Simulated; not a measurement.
# Os2, r2SCAN: a self-consistent calculation at fixed positions

Program: an electronic-structure code (development build), plane waves with its own PAW datasets. The system is an isolated atom, molecule or cluster in a periodic box.

## Input

Lengths are in Å, energies in eV and positions fractional. Keys for the starting density, mixing and convergence are left out.

```yaml
crystal:
  lattice:
    - [11.095881, 0.0, 0.0]
    - [0.0, 11.499256, 0.0]
    - [0.0, 0.0, 12.570904]
  atoms:
    - { symbol: Os, position: [0.040645, 0.923082, 0.884558] }
    - { symbol: Os, position: [0.105056, 0.698073, 0.020375] }
kpoints:
  mp_grid: { grid: [1, 1, 1], shift: [0.0, 0.0, 0.0] }
magnetization:
  spin_polarized: false
scf:
  occupations: { method: fermi_dirac }
  lower_state_search: "off"
hamiltonian:
  pseudopotentials: { kind: paw }
  xc: r2scan
basis:
  ecutwfc: 500
```

## Result

- Free energy: -22775.6982 eV per cell, -11387.8491 eV per atom (its zero depends on the PAW datasets)
- Energy extrapolated to zero smearing: -22775.3222 eV per cell
- Valence electrons: 32
- k-points at the start of the run: 1
- Spin: not polarised

Electrons near each atom are the smooth valence density's integral over a sphere (radii in Å: Os 1.40). The spheres may overlap, only waves up to 11 Å⁻¹ are summed, and the values aren't ionic charges.

| Atom | Electrons |
|---|---|
| Os 1 | 14.11 |
| Os 2 | 14.11 |

Long-wave Fourier components of the smooth valence density, as its integral over the cell times exp(-iG·r), in electrons:

| h k l | d, Å | Re | Im |
|---|---|---|---|
| 0 0 1 | 12.571 | 26.8 | 8.26 |
| 0 1 0 | 11.499 | 8.71 | 21.8 |
| 1 0 0 | 11.096 | 26.7 | -13.2 |
| 0 1 1 | 8.485 | 2.31 | 28.2 |
| 0 1 -1 | 8.485 | 8.08 | 10.0 |
| 1 0 1 | 8.319 | 23.5 | -3.78 |
| 1 0 -1 | 8.319 | 20.8 | -19.6 |
| 1 1 0 | 7.985 | 19.0 | 17.1 |
| 1 -1 0 | 7.985 | -1.40 | -18.1 |
| 1 1 1 | 6.740 | 14.3 | 23.9 |
| 1 1 -1 | 6.740 | 15.4 | 7.15 |
| 1 -1 1 | 6.740 | 1.53 | -6.79 |
| 1 -1 -1 | 6.740 | -9.14 | -23.2 |
| 0 0 2 | 6.285 | 15.1 | 10.3 |

This state isn't known to be the ground state.
